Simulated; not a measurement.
# Al2Re2Mg, r2SCAN: a self-consistent calculation at fixed positions

Program: an electronic-structure code (development build), plane waves with its own PAW datasets. The cell is a known structure type with other elements put in, at an estimated volume. It was generated, and needn't be a real material.

## Input

Lengths are in Å, energies in eV and positions fractional. Keys for the starting density, mixing and convergence are left out.

```yaml
crystal:
  lattice:
    - [3.689195, 0.0, 0.0]
    - [-1.844598, 3.194939, 0.0]
    - [0.0, 0.0, 6.354767]
  atoms:
    - { symbol: Al, position: [0.33333, 0.66667, 0.3773] }
    - { symbol: Al, position: [0.66667, 0.33333, 0.6227] }
    - { symbol: Re, position: [0.33333, 0.66667, 0.7346] }
    - { symbol: Re, position: [0.66667, 0.33333, 0.2654] }
    - { symbol: Mg, position: [0.0, 0.0, 0.0] }
kpoints:
  mp_grid: { grid: [6, 6, 3], shift: [0.0, 0.0, 0.5] }
magnetization:
  spin_polarized: false
scf:
  occupations: { method: fermi_dirac }
  lower_state_search: "off"
hamiltonian:
  pseudopotentials: { kind: paw }
  xc: r2scan
basis:
  ecutwfc: 500
```

## Result

- Free energy: -24760.0078 eV per cell, -4952.0016 eV per atom (its zero depends on the PAW datasets)
- Energy extrapolated to zero smearing: -24759.9137 eV per cell
- Valence electrons: 46
- k-points at the start of the run: 17
- Spin: not polarised

Electrons near each atom are the smooth valence density's integral over a sphere (radii in Å: Al 1.40, Re 1.40, Mg 1.40). The spheres may overlap, only waves up to 11 Å⁻¹ are summed, and the values aren't ionic charges.

| Atom | Electrons |
|---|---|
| Al 1 | 3.69 |
| Al 2 | 3.69 |
| Re 3 | 14.25 |
| Re 4 | 14.25 |
| Mg 5 | 9.29 |

Long-wave Fourier components of the smooth valence density, as its integral over the cell times exp(-iG·r), in electrons:

| h k l | d, Å | Re | Im |
|---|---|---|---|
| 0 0 1 | 6.355 | 3.37 | 0.00 |
| 1 0 0 | 3.195 | -2.33 | 0.00 |
| 1 -1 0 | 3.195 | -2.33 | 0.00 |
| 0 1 0 | 3.195 | -2.33 | 0.00 |
| 0 0 2 | 3.177 | -9.92 | 0.00 |
| 0 1 1 | 2.854 | -4.98 | 0.00 |
| 0 1 -1 | 2.854 | 21.1 | 0.00 |
| 1 0 1 | 2.854 | 21.1 | 0.00 |
| 1 0 -1 | 2.854 | -4.98 | 0.00 |
| 1 -1 1 | 2.854 | -4.98 | 0.00 |
| 1 -1 -1 | 2.854 | 21.1 | 0.00 |
| 1 0 2 | 2.253 | 9.66 | 0.00 |
| 1 0 -2 | 2.253 | 13.7 | 0.00 |
| 1 -1 2 | 2.253 | 13.7 | 0.00 |

This state isn't known to be the ground state.
